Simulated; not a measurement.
# Be2Tb2, a composed functional: a self-consistent calculation at fixed positions

Program: an electronic-structure code (development build), plane waves with its own PAW datasets. The cell is a known structure type with other elements put in, at an estimated volume. It was generated, and needn't be a real material.

## Input

Lengths are in Å, energies in eV and positions fractional. Keys for the starting density, mixing and convergence are left out.

```yaml
crystal:
  lattice:
    - [3.58050295, 0.0, 0.0]
    - [-1.79025197, 3.10081239, 0.0]
    - [0.0, 0.0, 5.7292657]
  atoms:
    - { symbol: Be, position: [0.33333, 0.66667, 0.0] }
    - { symbol: Be, position: [0.66666, 0.33333, 0.5] }
    - { symbol: Tb, position: [0.33333, 0.66667, 0.385] }
    - { symbol: Tb, position: [0.66666, 0.33333, 0.885] }
kpoints:
  mp_grid: { grid: [6, 6, 3], shift: [0.0, 0.0, 0.0] }
magnetization:
  spin_polarized: false
scf:
  occupations: { method: fermi_dirac, width: 0.1035 }
  lower_state_search: "off"
hamiltonian:
  pseudopotentials: { kind: paw }
  xc: { exchange: { b88: 0.23, rpw86: 0.77 }, correlation: pbe }
basis:
  ecutwfc: 420
```

## Result

- Free energy: -20169.9134 eV per cell, -5042.4783 eV per atom (its zero depends on the PAW datasets)
- Energy extrapolated to zero smearing: -20169.2772 eV per cell
- Valence electrons: 42
- k-points at the start of the run: 14
- Spin: not polarised

Electrons near each atom are the smooth valence density's integral over a sphere (radii in Å: Be 1.31, Tb 1.40). The spheres may overlap, only waves up to 11 Å⁻¹ are summed, and the values aren't ionic charges.

| Atom | Electrons |
|---|---|
| Be 1 | 2.93 |
| Be 2 | 2.93 |
| Tb 3 | 17.47 |
| Tb 4 | 17.47 |

Long-wave Fourier components of the smooth valence density, as its integral over the cell times exp(-iG·r), in electrons:

| h k l | d, Å | Re | Im |
|---|---|---|---|
| 0 1 0 | 3.101 | -12.7 | 0.00 |
| 1 0 0 | 3.101 | -12.7 | 0.00 |
| 1 -1 0 | 3.101 | -12.7 | 0.00 |
| 0 0 2 | 2.865 | 4.11 | 22.1 |
| 0 1 1 | 2.727 | 12.3 | -13.0 |
| 0 1 -1 | 2.727 | -12.3 | -13.0 |
| 1 0 1 | 2.727 | -12.3 | 13.0 |
| 1 0 -1 | 2.727 | 12.3 | 13.0 |
| 1 -1 1 | 2.727 | 12.3 | -13.0 |
| 1 -1 -1 | 2.727 | -12.3 | -13.0 |
| 0 1 2 | 2.104 | -1.12 | -8.22 |
| 0 1 -2 | 2.104 | -1.12 | 8.22 |
| 1 0 2 | 2.104 | -1.12 | -8.22 |
| 1 0 -2 | 2.104 | -1.12 | 8.22 |

This state isn't known to be the ground state.
